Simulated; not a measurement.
# HfP, PBE: a self-consistent calculation at fixed positions

Program: an electronic-structure code (development build), plane waves with its own PAW datasets. The cell is a known structure type with other elements put in, then strained and with its atoms displaced. It was generated, and needn't be a real material.

## Input

Lengths are in Å, energies in eV and positions fractional. Keys for the starting density, mixing and convergence are left out.

```yaml
crystal:
  lattice:
    - [-0.018639, 2.687876, 2.678589]
    - [2.669115, -0.021834, 2.681784]
    - [2.65378, 2.675736, -0.0065]
  atoms:
    - { symbol: Hf, position: [0.992509, 8.5e-05, 0.986249] }
    - { symbol: P, position: [0.484739, 0.511524, 0.492385] }
kpoints:
  mp_grid: { grid: [6, 6, 6], shift: [0.0, 0.5, 0.5] }
magnetization:
  spin_polarized: false
scf:
  occupations: { method: fermi_dirac, width: 0.0256 }
  lower_state_search: "off"
hamiltonian:
  pseudopotentials: { kind: paw }
  xc: pbe
basis:
  ecutwfc: 420
```

## Result

- Free energy: -16479.4012 eV per cell, -8239.7006 eV per atom (its zero depends on the PAW datasets)
- Energy extrapolated to zero smearing: -16479.3996 eV per cell
- Valence electrons: 31
- k-points at the start of the run: 108
- Spin: not polarised

Electrons near each atom are the smooth valence density's integral over a sphere (radii in Å: Hf 1.40, P 1.39). The spheres may overlap, only waves up to 11 Å⁻¹ are summed, and the values aren't ionic charges.

| Atom | Electrons |
|---|---|
| Hf 1 | 23.92 |
| P 2 | 4.81 |

Long-wave Fourier components of the smooth valence density, as the integral over the cell of the density times exp(-iG·r), in electrons:

| h k l | d, Å | Re | Im |
|---|---|---|---|
| 0 1 0 | 3.113 | 15.8 | 0.14 |
| 1 0 0 | 3.108 | 15.8 | 0.64 |
| 0 0 1 | 3.089 | 15.7 | 1.44 |
| 1 1 1 | 3.079 | 15.5 | 2.21 |
| 1 0 1 | 2.692 | 17.3 | 2.33 |
| 1 1 0 | 2.683 | 17.3 | 0.78 |
| 0 1 1 | 2.671 | 17.2 | 1.34 |
| 1 -1 0 | 1.908 | 11.6 | 0.58 |
| 0 1 -1 | 1.904 | 11.6 | -1.02 |
| 2 1 1 | 1.897 | 11.4 | 2.07 |
| 1 0 -1 | 1.894 | 11.5 | -0.43 |
| 1 2 1 | 1.892 | 11.4 | 1.49 |
| 1 1 2 | 1.884 | 11.2 | 2.47 |
| 1 -1 1 | 1.629 | 9.18 | 1.24 |

This state isn't known to be the ground state.
